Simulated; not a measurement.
# HoAu2Ge2, PBE: a self-consistent calculation at fixed positions

Program: an electronic-structure code (development build), plane waves with its own PAW datasets. The cell is a crystal's, with a point defect. It was generated, and needn't be a real material.

## Input

Lengths are in Å, energies in eV and positions fractional. Keys for the starting density, mixing and convergence are left out.

```yaml
crystal:
  lattice:
    - [4.47551, 0.111779, 0.120235]
    - [-2.140952, 3.857026, 0.046]
    - [0.197594, 0.201371, 7.447368]
  atoms:
    - { symbol: Ho, position: [0.987704, 0.996835, 0.463762] }
    - { symbol: Au, position: [0.305623, 0.638946, 0.256269] }
    - { symbol: Au, position: [0.679367, 0.369128, 0.767692] }
    - { symbol: Ge, position: [0.327877, 0.710643, 0.687488] }
    - { symbol: Ge, position: [0.679831, 0.343859, 0.183803] }
kpoints:
  mp_grid: { grid: [5, 5, 3], shift: [0.0, 0.0, 0.5] }
magnetization:
  spin_polarized: false
scf:
  occupations: { method: fermi_dirac }
  lower_state_search: "off"
hamiltonian:
  pseudopotentials: { kind: paw }
  xc: pbe
basis:
  ecutwfc: 420
```

## Result

- Free energy: -46206.7577 eV per cell, -9241.3515 eV per atom (its zero depends on the PAW datasets)
- Energy extrapolated to zero smearing: -46206.3864 eV per cell
- Valence electrons: 87
- k-points at the start of the run: 38
- Spin: not polarised

Electrons near each atom are the smooth valence density's integral over a sphere (radii in Å: Ho 1.40, Au 1.40, Ge 1.40). The spheres may overlap, only waves up to 11 Å⁻¹ are summed, and the values aren't ionic charges.

| Atom | Electrons |
|---|---|
| Ho 1 | 18.91 |
| Au 2 | 17.92 |
| Au 3 | 17.79 |
| Ge 4 | 12.79 |
| Ge 5 | 12.73 |

Long-wave Fourier components of the smooth valence density, as its integral over the cell times exp(-iG·r), in electrons:

| h k l | d, Å | Re | Im |
|---|---|---|---|
| 0 0 1 | 7.432 | -17.1 | -4.29 |
| 1 0 0 | 3.960 | -4.99 | 0.93 |
| 0 1 0 | 3.905 | -11.7 | 2.33 |
| 1 -1 0 | 3.800 | -10.1 | -1.99 |
| 0 0 2 | 3.716 | -28.0 | -4.62 |
| 1 0 1 | 3.604 | -22.1 | 3.13 |
| 0 1 1 | 3.534 | -14.0 | -10.1 |
| 1 -1 1 | 3.409 | -4.76 | -12.6 |
| 1 0 -1 | 3.395 | -7.88 | 12.7 |
| 0 1 -1 | 3.385 | -18.4 | -8.19 |
| 1 -1 -1 | 3.359 | -22.3 | -4.95 |
| 1 0 2 | 2.812 | 24.3 | 12.0 |
| 0 1 2 | 2.765 | 32.3 | 7.43 |
| 1 -1 2 | 2.682 | 27.7 | 14.4 |

This state isn't known to be the ground state.
